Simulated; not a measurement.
# Zn2CoS2, a composed functional: a self-consistent calculation at fixed positions

Program: an electronic-structure code (development build), plane waves with its own PAW datasets. The cell is a known structure type with other elements put in, then strained and with its atoms displaced. It was generated, and needn't be a real material.

## Input

Lengths are in Å, energies in eV and positions fractional. Keys for the starting density, mixing and convergence are left out.

```yaml
crystal:
  lattice:
    - [0.008115, 0.000655, 2.973276]
    - [3.887915, -2.942256, 1.496582]
    - [3.86839, 2.927156, -1.475402]
  atoms:
    - { symbol: Zn, position: [0.533659, 0.673582, 0.672642] }
    - { symbol: Zn, position: [0.49143, 0.31123, 0.316173] }
    - { symbol: Co, position: [8.9e-05, 0.999778, 0.98256], spin: 3.0 }
    - { symbol: S, position: [0.711304, 0.77835, 0.213033] }
    - { symbol: S, position: [0.30989, 0.193114, 0.786462] }
kpoints:
  mp_grid: { grid: [4, 2, 2], shift: [0, 0, 0] }
magnetization:
  spin_polarized: true
scf:
  occupations: { method: fermi_dirac }
hamiltonian:
  pseudopotentials: { kind: paw }
  xc:
    exchange: hjs_pbesol
    correlation: pbesol
    exx: { coeff: 0.213, omega: 0.176 }
basis:
  ecutwfc: 420
```

## Result

The hybrid ran on the mesh above. Its free energy and density were then corrected to a 7×4×4 mesh, by adding the change that a PBEsol run showed between the two meshes.

- Free energy: -13456.6853 eV per cell, -2691.3371 eV per atom (its zero depends on the PAW datasets)
- Valence electrons: 53
- k-points at the start of the run: 12
- Spin: collinear, with every site's spin moment under 0.01 μB

Electrons near each atom are the smooth valence density's integral over a sphere (radii in Å: Zn 1.40, Co 1.39, S 1.32). The spheres may overlap, only waves up to 11 Å⁻¹ are summed, and the values aren't ionic charges.

| Atom | Electrons |
|---|---|
| Zn 1 | 11.10 |
| Zn 2 | 11.10 |
| Co 3 | 18.89 |
| S 4 | 6.03 |
| S 5 | 6.42 |

Long-wave Fourier components of the smooth valence density, as its integral over the cell times exp(-iG·r), in electrons:

| h k l | d, Å | Re | Im |
|---|---|---|---|
| 0 1 0 | 4.689 | 8.69 | -0.18 |
| 0 0 1 | 4.672 | 7.94 | 1.32 |
| 0 1 1 | 3.878 | 9.35 | 1.24 |
| 0 1 -1 | 2.935 | 24.7 | -1.56 |
| 1 1 0 | 2.781 | 12.4 | -0.25 |
| 1 0 -1 | 2.771 | 16.4 | -2.05 |
| 1 0 0 | 2.653 | -4.75 | 1.30 |
| 1 1 -1 | 2.652 | -4.29 | -0.29 |
| 0 2 1 | 2.369 | 25.8 | 3.21 |
| 0 1 2 | 2.363 | 25.4 | 4.14 |
| 0 2 0 | 2.345 | -0.96 | -1.35 |
| 0 0 2 | 2.336 | -0.95 | 1.76 |
| 1 2 0 | 2.196 | 20.2 | 0.13 |
| 1 1 1 | 2.193 | 19.8 | 1.17 |

This state isn't known to be the ground state.
